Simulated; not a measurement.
# Ga4Te4, PBE with spin-orbit coupling: a self-consistent calculation at fixed positions

Program: an electronic-structure code (development build), plane waves with its own PAW datasets. The cell is a known structure type with other elements put in, then strained and with its atoms displaced. It was generated, and needn't be a real material.

## Input

Lengths are in Å, energies in eV and positions fractional. Keys for the starting density, mixing and convergence are left out.

```yaml
crystal:
  lattice:
    - [4.003456, -0.132623, 0.02158]
    - [-2.116583, 3.572343, -0.014575]
    - [0.091614, -0.018556, 17.422379]
  atoms:
    - { symbol: Ga, position: [0.422129, 0.64765, 0.90535] }
    - { symbol: Ga, position: [0.697592, 0.357864, 0.394735] }
    - { symbol: Ga, position: [0.219455, 0.655824, 0.598156] }
    - { symbol: Ga, position: [0.674091, 0.332425, 0.109391] }
    - { symbol: Te, position: [0.362111, 0.66169, 0.18501] }
    - { symbol: Te, position: [0.678523, 0.26248, 0.677866] }
    - { symbol: Te, position: [0.381461, 0.6461, 0.322422] }
    - { symbol: Te, position: [0.616028, 0.309514, 0.815278] }
kpoints:
  mp_grid: { grid: [5, 5, 1], shift: [0.0, 0.5, 0.0] }
magnetization:
  noncollinear: true
  spin_orbit: true
scf:
  occupations: { method: fermi_dirac }
hamiltonian:
  pseudopotentials: { kind: paw_fr }
  xc: pbe
basis:
  ecutwfc: 420
```

## Result

- Free energy: -43058.3398 eV per cell, -5382.2925 eV per atom (its zero depends on the PAW datasets)
- Energy extrapolated to zero smearing: -43058.3250 eV per cell
- Valence electrons: 116
- k-points at the start of the run: 13
- Spin: spinor wavefunctions, with every site's spin moment under 0.01 μB

Electrons near each atom are the smooth valence density's integral over a sphere (radii in Å: Ga 1.40, Te 1.40). The spheres may overlap, only waves up to 11 Å⁻¹ are summed, and the values aren't ionic charges.

| Atom | Electrons |
|---|---|
| Ga 1 | 11.82 |
| Ga 2 | 11.98 |
| Ga 3 | 12.06 |
| Ga 4 | 11.92 |
| Te 5 | 14.44 |
| Te 6 | 14.47 |
| Te 7 | 14.47 |
| Te 8 | 14.38 |

Long-wave Fourier components of the smooth valence density, as the integral over the cell of the density times exp(-iG·r), in electrons:

| h k l | d, Å | Re | Im |
|---|---|---|---|
| 0 0 1 | 17.422 | -1.33 | -1.39 |
| 0 0 2 | 8.711 | -24.3 | -0.26 |
| 0 0 3 | 5.807 | 0.84 | 1.57 |
| 0 0 4 | 4.355 | -42.6 | 1.66 |
| 1 -1 0 | 3.574 | -35.6 | 2.43 |
| 1 -1 1 | 3.508 | 25.0 | -2.72 |
| 0 1 0 | 3.500 | -39.1 | -3.26 |
| 1 -1 -1 | 3.494 | -4.46 | 8.28 |
| 0 0 5 | 3.484 | 3.08 | 6.55 |
| 0 1 -1 | 3.433 | -14.8 | -7.04 |
| 0 1 1 | 3.431 | 15.0 | 6.78 |
| 1 0 0 | 3.377 | -40.6 | 5.02 |
| 1 0 1 | 3.320 | -18.7 | 4.86 |
| 1 -1 2 | 3.318 | 2.61 | 13.6 |

This state isn't known to be the ground state.
